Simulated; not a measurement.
# O7Be4Te, r2SCAN: a self-consistent calculation at fixed positions

Program: an electronic-structure code (development build), plane waves with its own PAW datasets. The cell matches entry 2106455 of the Crystallography Open Database, at 0.992 times its volume per atom.

## Input

Lengths are in Å, energies in eV and positions fractional. Keys for the starting density, mixing and convergence are left out.

```yaml
crystal:
  lattice:
    - [0.0, 3.778874, 3.778874]
    - [3.778874, 0.0, 3.778874]
    - [3.778874, 3.778874, 0.0]
  atoms:
    - { symbol: O, position: [0.75, 0.75, 0.75] }
    - { symbol: O, position: [0.7468, 0.2532, 0.2532] }
    - { symbol: O, position: [0.7468, 0.2532, 0.7468] }
    - { symbol: O, position: [0.2532, 0.7468, 0.7468] }
    - { symbol: O, position: [0.2532, 0.7468, 0.2532] }
    - { symbol: O, position: [0.7468, 0.7468, 0.2532] }
    - { symbol: O, position: [0.2532, 0.2532, 0.7468] }
    - { symbol: Be, position: [0.627, 0.627, 0.627] }
    - { symbol: Be, position: [0.119, 0.627, 0.627] }
    - { symbol: Be, position: [0.627, 0.627, 0.119] }
    - { symbol: Be, position: [0.627, 0.119, 0.627] }
    - { symbol: Te, position: [0.0, 0.0, 0.0] }
kpoints:
  mp_grid: { grid: [4, 4, 4], shift: [0.0, 0.0, 0.0] }
magnetization:
  spin_polarized: false
scf:
  occupations: { method: fermi_dirac }
  lower_state_search: "off"
hamiltonian:
  pseudopotentials: { kind: paw }
  xc: r2scan
basis:
  ecutwfc: 500
```

## Result

- Free energy: -11358.3430 eV per cell, -946.5286 eV per atom (its zero depends on the PAW datasets)
- Energy extrapolated to zero smearing: -11358.3430 eV per cell
- Valence electrons: 66
- k-points at the start of the run: 8
- Spin: not polarised

Electrons near each atom are the smooth valence density's integral over a sphere (radii in Å: O 0.95, Be 1.31, Te 1.40). The spheres may overlap, only waves up to 11 Å⁻¹ are summed, and the values aren't ionic charges.

| Atom | Electrons |
|---|---|
| O 1 | 6.02 |
| O 2 | 5.93 |
| O 3 | 5.93 |
| O 4 | 5.93 |
| O 5 | 5.93 |
| O 6 | 5.93 |
| O 7 | 5.93 |
| Be 8 | 4.62 |
| Be 9 | 4.62 |
| Be 10 | 4.62 |
| Be 11 | 4.62 |
| Te 12 | 15.35 |

Long-wave Fourier components of the smooth valence density, as the integral over the cell of the density times exp(-iG·r), in electrons:

| h k l | d, Å | Re | Im |
|---|---|---|---|
| 1 1 1 | 4.364 | 9.65 | -6.70 |
| 0 0 1 | 4.364 | 9.65 | 6.70 |
| 0 1 0 | 4.364 | 9.65 | 6.70 |
| 1 0 0 | 4.364 | 9.65 | 6.70 |
| 0 1 1 | 3.779 | 15.5 | 0.00 |
| 1 0 1 | 3.779 | 15.5 | 0.00 |
| 1 1 0 | 3.779 | 15.5 | 0.00 |
| 1 2 1 | 2.672 | 3.99 | 0.00 |
| 2 1 1 | 2.672 | 3.99 | 0.00 |
| 0 1 -1 | 2.672 | 3.99 | 0.00 |
| 1 0 -1 | 2.672 | 3.99 | 0.00 |
| 1 1 2 | 2.672 | 3.99 | 0.00 |
| 1 -1 0 | 2.672 | 3.99 | 0.00 |
| 0 1 2 | 2.279 | 7.58 | -3.44 |

This state isn't known to be the ground state.
